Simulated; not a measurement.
# DyPt3, r2SCAN0: a self-consistent calculation at fixed positions

Program: an electronic-structure code (development build), plane waves with its own PAW datasets. The cell is a known structure type with other elements put in, at an estimated volume. It was generated, and needn't be a real material.

## Input

Lengths are in Å, energies in eV and positions fractional. Keys for the starting density, mixing and convergence are left out.

```yaml
crystal:
  lattice:
    - [4.12937575, 0.0, 0.0]
    - [0.0, 4.12937575, 0.0]
    - [0.0, 0.0, 4.12937575]
  atoms:
    - { symbol: Dy, position: [0.0, 0.0, 0.0] }
    - { symbol: Pt, position: [0.0, 0.5, 0.5] }
    - { symbol: Pt, position: [0.5, 0.0, 0.5] }
    - { symbol: Pt, position: [0.5, 0.5, 0.0] }
kpoints:
  mp_grid: { grid: [3, 3, 3], shift: [0, 0, 0] }
magnetization:
  spin_polarized: false
scf:
  occupations: { method: fermi_dirac }
hamiltonian:
  pseudopotentials: { kind: paw }
  xc: r2scan0
basis:
  ecutwfc: 500
```

## Result

The hybrid ran on the mesh above. Its free energy and density were then corrected to a 4×4×4 mesh, by adding the change that an r2SCAN run showed between the two meshes.

- Free energy: -48211.3609 eV per cell, -12052.8402 eV per atom (its zero depends on the PAW datasets)
- Valence electrons: 74
- Spin: not polarised

Electrons near each atom are the smooth valence density's integral over a sphere (radii in Å: Dy 1.40, Pt 1.40). The spheres may overlap, only waves up to 11 Å⁻¹ are summed, and the values aren't ionic charges.

| Atom | Electrons |
|---|---|
| Dy 1 | 17.93 |
| Pt 2 | 17.03 |
| Pt 3 | 17.03 |
| Pt 4 | 17.03 |

Long-wave Fourier components of the smooth valence density, as its integral over the cell times exp(-iG·r), in electrons:

| h k l | d, Å | Re | Im |
|---|---|---|---|
| 0 0 1 | 4.129 | 1.47 | 0.00 |
| 0 1 0 | 4.129 | 1.45 | 0.00 |
| 1 0 0 | 4.129 | 1.48 | 0.00 |
| 0 1 1 | 2.920 | 1.66 | 0.00 |
| 0 1 -1 | 2.920 | 1.66 | 0.00 |
| 1 0 1 | 2.920 | 1.71 | 0.00 |
| 1 0 -1 | 2.920 | 1.71 | 0.00 |
| 1 1 0 | 2.920 | 1.66 | 0.00 |
| 1 -1 0 | 2.920 | 1.68 | 0.00 |
| 1 1 1 | 2.384 | 35.5 | 0.00 |
| 1 1 -1 | 2.384 | 35.5 | 0.00 |
| 1 -1 1 | 2.384 | 35.5 | 0.00 |
| 1 -1 -1 | 2.384 | 35.5 | 0.00 |
| 0 0 2 | 2.065 | 29.1 | 0.00 |

This state isn't known to be the ground state.
